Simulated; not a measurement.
# Nb2Zn2Cl8, RPBE: a self-consistent calculation at fixed positions

Program: an electronic-structure code (development build), plane waves with its own PAW datasets. The cell is a known structure type with other elements put in, at an estimated volume. It was generated, and needn't be a real material.

## Input

Lengths are in Å, energies in eV and positions fractional. Keys for the starting density, mixing and convergence are left out.

```yaml
crystal:
  lattice:
    - [4.6799905, 0.0, 0.0]
    - [2.33999525, -8.11159998, 0.0]
    - [0.0, 0.0, -6.51829703]
  atoms:
    - { symbol: Nb, position: [0.85239, 0.29522, 0.5391] }
    - { symbol: Nb, position: [0.14761, 0.70478, 0.0391] }
    - { symbol: Zn, position: [0.41293, 0.17414, 0.0] }
    - { symbol: Zn, position: [0.58707, 0.82586, 0.5] }
    - { symbol: Cl, position: [0.3015, 0.397, 0.7991] }
    - { symbol: Cl, position: [0.6985, 0.603, 0.2991] }
    - { symbol: Cl, position: [0.3331, 0.3338, 0.2699] }
    - { symbol: Cl, position: [0.6669, 0.6662, 0.7699] }
    - { symbol: Cl, position: [0.4712, 0.0576, 0.6745] }
    - { symbol: Cl, position: [0.5288, 0.9424, 0.1745] }
    - { symbol: Cl, position: [0.9228, 0.1544, 0.9868] }
    - { symbol: Cl, position: [0.0772, 0.8456, 0.4868] }
kpoints:
  mp_grid: { grid: [4, 3, 3], shift: [0.0, 0.5, 0.5] }
magnetization:
  spin_polarized: false
scf:
  occupations: { method: gaussian, width: 0.0172 }
  lower_state_search: "off"
hamiltonian:
  pseudopotentials: { kind: paw }
  xc: rpbe
basis:
  ecutwfc: 420
```

## Result

- Free energy: -24433.4694 eV per cell, -2036.1225 eV per atom (its zero depends on the PAW datasets)
- Energy extrapolated to zero smearing: -24433.4663 eV per cell
- Valence electrons: 106
- k-points at the start of the run: 14
- Spin: not polarised

Electrons near each atom are the smooth valence density's integral over a sphere (radii in Å: Nb 1.40, Zn 1.40, Cl 1.28). The spheres may overlap, only waves up to 11 Å⁻¹ are summed, and the values aren't ionic charges.

| Atom | Electrons |
|---|---|
| Nb 1 | 10.82 |
| Nb 2 | 10.82 |
| Zn 3 | 11.91 |
| Zn 4 | 11.91 |
| Cl 5 | 6.28 |
| Cl 6 | 6.28 |
| Cl 7 | 6.29 |
| Cl 8 | 6.29 |
| Cl 9 | 6.37 |
| Cl 10 | 6.37 |
| Cl 11 | 6.32 |
| Cl 12 | 6.32 |

Long-wave Fourier components of the smooth valence density, as its integral over the cell times exp(-iG·r), in electrons:

| h k l | d, Å | Re | Im |
|---|---|---|---|
| 0 1 0 | 8.112 | 6.39 | 0.00 |
| 0 1 1 | 5.081 | 5.66 | -8.03 |
| 0 1 -1 | 5.081 | -5.66 | -8.03 |
| 1 0 0 | 4.497 | -15.2 | 0.00 |
| 1 1 0 | 4.497 | -15.2 | 0.00 |
| 0 2 0 | 4.056 | -24.1 | 0.00 |
| 1 0 1 | 3.701 | -1.74 | -18.9 |
| 1 0 -1 | 3.701 | 1.74 | -18.9 |
| 1 1 1 | 3.701 | 1.74 | 18.9 |
| 1 1 -1 | 3.701 | -1.74 | 18.9 |
| 1 2 0 | 3.539 | -4.21 | 0.00 |
| 1 -1 0 | 3.539 | -4.21 | 0.00 |
| 0 2 1 | 3.444 | 3.02 | -26.3 |
| 0 2 -1 | 3.444 | -3.02 | -26.3 |

This state isn't known to be the ground state.
